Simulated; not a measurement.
# Nd4Cu4Br4H4, a composed functional +U: a self-consistent calculation at fixed positions

Program: an electronic-structure code (development build), plane waves with its own PAW datasets. The cell is a known structure type with other elements put in, then strained and with its atoms displaced. It was generated, and needn't be a real material.

## Input

Lengths are in Å, energies in eV and positions fractional. Keys for the starting density, mixing and convergence are left out.

```yaml
crystal:
  lattice:
    - [6.869081, -0.167434, 0.106156]
    - [-0.201389, 8.106329, -0.230772]
    - [-2.464855, -0.10681, 6.11107]
  atoms:
    - { symbol: Nd, position: [0.376274, 0.388566, 0.734456] }
    - { symbol: Nd, position: [0.132046, 0.869697, 0.260585] }
    - { symbol: Nd, position: [0.629286, 0.626772, 0.259853] }
    - { symbol: Nd, position: [0.877327, 0.117655, 0.738389] }
    - { symbol: Cu, position: [0.252857, 0.119504, 0.98125] }
    - { symbol: Cu, position: [0.244065, 0.617996, 0.014282] }
    - { symbol: Cu, position: [0.759419, 0.876649, 0.02909] }
    - { symbol: Cu, position: [0.750304, 0.376634, 0.989542] }
    - { symbol: Br, position: [0.153621, 0.354877, 0.175178] }
    - { symbol: Br, position: [0.346375, 0.866334, 0.815109] }
    - { symbol: Br, position: [0.834361, 0.625149, 0.81609] }
    - { symbol: Br, position: [0.659105, 0.125569, 0.197871] }
    - { symbol: H, position: [0.201269, 0.375209, 0.385604] }
    - { symbol: H, position: [0.274775, 0.869078, 0.594688] }
    - { symbol: H, position: [0.782235, 0.632916, 0.61686] }
    - { symbol: H, position: [0.706787, 0.120369, 0.386152] }
kpoints:
  mp_grid: { grid: [3, 3, 3], shift: [0.0, 0.5, 0.0] }
magnetization:
  spin_polarized: false
scf:
  occupations: { method: fermi_dirac }
hamiltonian:
  pseudopotentials: { kind: paw }
  xc: { exchange: { pbe: 0.61, b88: 0.39 }, correlation: lyp }
  hubbard:
    projectors: all-electron-ortho-atomic
    sites:
      - { species: Cu, l: d, u_eff: 6.15 }
      - { species: Nd, l: f, u_eff: 6.66 }
basis:
  ecutwfc: 420
```

## Result

- Free energy: -67035.8577 eV per cell, -4189.7411 eV per atom (its zero depends on the PAW datasets)
- Energy extrapolated to zero smearing: -67035.7330 eV per cell
- Valence electrons: 164
- k-points at the start of the run: 14
- Spin: not polarised

Electrons near each atom are the smooth valence density's integral over a sphere (radii in Å: Nd 1.40, Cu 1.40, Br 1.40, H 0.66). The spheres may overlap, only waves up to 11 Å⁻¹ are summed, and the values aren't ionic charges.

| Atom | Electrons |
|---|---|
| Nd 1 | 11.76 |
| Nd 2 | 11.80 |
| Nd 3 | 11.75 |
| Nd 4 | 11.76 |
| Cu 5 | 18.76 |
| Cu 6 | 18.73 |
| Cu 7 | 18.78 |
| Cu 8 | 18.76 |
| Br 9 | 6.51 |
| Br 10 | 6.41 |
| Br 11 | 6.56 |
| Br 12 | 6.58 |
| H 13 | 0.89 |
| H 14 | 0.86 |
| H 15 | 0.97 |
| H 16 | 1.05 |

Eigenvalues of the Hubbard occupation matrices (for one spin):

- Nd 1 4f: 0.00 0.00 0.00 0.00 0.00 0.94 0.98
- Nd 2 4f: 0.00 0.00 0.00 0.00 0.00 0.93 0.98
- Nd 3 4f: 0.00 0.00 0.00 0.00 0.00 0.94 0.98
- Nd 4 4f: 0.00 0.00 0.00 0.00 0.00 0.95 0.98
- Cu 5 3d: 0.98 0.98 0.98 0.99 0.99
- Cu 6 3d: 0.98 0.98 0.98 0.99 0.99
- Cu 7 3d: 0.98 0.98 0.98 0.99 0.99
- Cu 8 3d: 0.98 0.98 0.98 0.99 0.99

Long-wave Fourier components of the smooth valence density, as its integral over the cell times exp(-iG·r), in electrons:

| h k l | d, Å | Re | Im |
|---|---|---|---|
| 0 1 0 | 8.090 | -0.28 | 1.24 |
| 1 0 0 | 6.399 | 1.22 | 0.09 |
| 0 0 1 | 6.141 | 73.4 | -1.72 |
| 1 0 -1 | 5.544 | -0.70 | 0.12 |
| 1 -1 0 | 5.188 | 13.3 | -0.21 |
| 0 1 -1 | 5.026 | -19.5 | 1.13 |
| 1 1 0 | 4.865 | 13.0 | 0.67 |
| 0 1 1 | 4.767 | 18.0 | -1.47 |
| 1 -1 -1 | 4.590 | 0.71 | -1.86 |
| 1 1 -1 | 4.557 | -0.93 | -1.61 |
| 0 2 0 | 4.045 | 3.01 | -0.08 |
| 1 0 1 | 3.798 | 3.90 | -0.49 |
| 1 -1 1 | 3.539 | -5.29 | -0.67 |
| 1 -2 0 | 3.526 | 24.3 | -1.38 |

This state isn't known to be the ground state.
